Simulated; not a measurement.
# La2I2O2, a composed functional: a self-consistent calculation at fixed positions

Program: an electronic-structure code (development build), plane waves with its own PAW datasets. The cell is a known structure type with other elements put in, at an estimated volume. It was generated, and needn't be a real material.

## Input

Lengths are in Å, energies in eV and positions fractional. Keys for the starting density, mixing and convergence are left out.

```yaml
crystal:
  lattice:
    - [4.509268, 0.0, 0.0]
    - [0.0, 4.509268, 0.0]
    - [0.0, 0.0, 7.533799]
  atoms:
    - { symbol: La, position: [0.25, 0.25, 0.17558] }
    - { symbol: La, position: [0.75, 0.75, 0.82442] }
    - { symbol: I, position: [0.25, 0.25, 0.62991] }
    - { symbol: I, position: [0.75, 0.75, 0.37009] }
    - { symbol: O, position: [0.75, 0.25, 0.0] }
    - { symbol: O, position: [0.25, 0.75, 0.0] }
kpoints:
  mp_grid: { grid: [2, 2, 1], shift: [0, 0, 0] }
magnetization:
  spin_polarized: false
scf:
  occupations: { method: methfessel_paxton, width: 0.0544 }
hamiltonian:
  pseudopotentials: { kind: paw }
  xc:
    exchange: pbe
    correlation: pbe
    exx: { coeff: 0.378, omega: 0.169 }
basis:
  ecutwfc: 420
```

## Result

The hybrid ran on the mesh above. Its free energy and density were then corrected to a 4×4×3 mesh, by adding the change that a PBE run showed between the two meshes.

- Free energy: -28699.0691 eV per cell, -4783.1782 eV per atom (its zero depends on the PAW datasets)
- Valence electrons: 68
- k-points at the start of the run: 3
- Spin: not polarised

Electrons near each atom are the smooth valence density's integral over a sphere (radii in Å: La 1.40, I 1.40, O 0.95). The spheres may overlap, only waves up to 11 Å⁻¹ are summed, and the values aren't ionic charges.

| Atom | Electrons |
|---|---|
| La 1 | 7.97 |
| La 2 | 7.97 |
| I 3 | 15.19 |
| I 4 | 15.19 |
| O 5 | 5.62 |
| O 6 | 5.62 |

Long-wave Fourier components of the smooth valence density, as its integral over the cell times exp(-iG·r), in electrons:

| h k l | d, Å | Re | Im |
|---|---|---|---|
| 0 0 1 | 7.534 | -1.31 | 0.00 |
| 0 1 1 | 3.869 | 7.83 | 0.00 |
| 0 1 -1 | 3.869 | -7.83 | 0.00 |
| 1 0 1 | 3.869 | 7.83 | 0.00 |
| 1 0 -1 | 3.869 | -7.83 | 0.00 |
| 0 0 2 | 3.767 | 2.58 | 0.00 |
| 1 1 0 | 3.188 | -20.4 | 0.00 |
| 1 -1 0 | 3.188 | 20.4 | 0.00 |
| 1 1 1 | 2.936 | 19.3 | 0.00 |
| 1 1 -1 | 2.936 | 19.3 | 0.00 |
| 1 -1 1 | 2.936 | -19.3 | 0.00 |
| 1 -1 -1 | 2.936 | -19.3 | 0.00 |
| 0 1 2 | 2.891 | -25.6 | 0.00 |
| 0 1 -2 | 2.891 | 25.6 | 0.00 |

This state isn't known to be the ground state.
